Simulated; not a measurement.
# Ge2Pd2, PBE with spin-orbit coupling: a self-consistent calculation at fixed positions

Program: an electronic-structure code (development build), plane waves with its own PAW datasets. The cell is a known structure type with other elements put in, at an estimated volume. It was generated, and needn't be a real material.

## Input

Lengths are in Å, energies in eV and positions fractional. Keys for the starting density, mixing and convergence are left out.

```yaml
crystal:
  lattice:
    - [1.87343321, 3.24487885, 0.0]
    - [-1.87343321, 3.24487885, 0.0]
    - [0.0, 0.0, 5.14041506]
  atoms:
    - { symbol: Ge, position: [0.3333, 0.3334, 0.25] }
    - { symbol: Ge, position: [0.6666, 0.6667, 0.75] }
    - { symbol: Pd, position: [0.0, 0.0, 0.0], spin: 1, spin_axis: [0.0, 0.0, 1.0] }
    - { symbol: Pd, position: [0.0, 0.0, 0.5], spin: 1, spin_axis: [0.0, 0.0, 1.0] }
kpoints:
  mp_grid: { grid: [6, 6, 4], shift: [0.0, 0.0, 0.0] }
magnetization:
  noncollinear: true
  spin_orbit: true
scf:
  occupations: { method: methfessel_paxton, width: 0.2771 }
hamiltonian:
  pseudopotentials: { kind: paw_fr }
  xc: pbe
basis:
  ecutwfc: 420
```

## Result

- Free energy: -22541.0044 eV per cell, -5635.2511 eV per atom (its zero depends on the PAW datasets)
- Energy extrapolated to zero smearing: -22541.0052 eV per cell
- Valence electrons: 64
- k-points at the start of the run: 63
- Spin: spinor wavefunctions, with every site's spin moment under 0.01 μB

Electrons near each atom are the smooth valence density's integral over a sphere (radii in Å: Ge 1.40, Pd 1.40). The spheres may overlap, only waves up to 11 Å⁻¹ are summed, and the values aren't ionic charges.

| Atom | Electrons |
|---|---|
| Ge 1 | 13.15 |
| Ge 2 | 13.15 |
| Pd 3 | 17.74 |
| Pd 4 | 17.74 |

Long-wave Fourier components of the smooth valence density, as its integral over the cell times exp(-iG·r), in electrons:

| h k l | d, Å | Re | Im |
|---|---|---|---|
| 0 1 0 | 3.245 | 14.6 | 0.00 |
| 1 0 0 | 3.245 | 14.6 | 0.00 |
| 1 1 0 | 3.245 | 14.6 | 0.00 |
| 0 1 1 | 2.744 | -15.8 | 0.00 |
| 0 1 -1 | 2.744 | 15.8 | 0.00 |
| 1 0 1 | 2.744 | -15.8 | 0.00 |
| 1 0 -1 | 2.744 | 15.8 | 0.00 |
| 1 1 1 | 2.744 | 15.8 | 0.00 |
| 1 1 -1 | 2.744 | -15.8 | 0.00 |
| 0 0 2 | 2.570 | 2.71 | 0.00 |
| 0 1 2 | 2.015 | 22.2 | 0.00 |
| 0 1 -2 | 2.015 | 22.2 | 0.00 |
| 1 0 2 | 2.015 | 22.2 | 0.00 |
| 1 0 -2 | 2.015 | 22.2 | 0.00 |

This state isn't known to be the ground state.
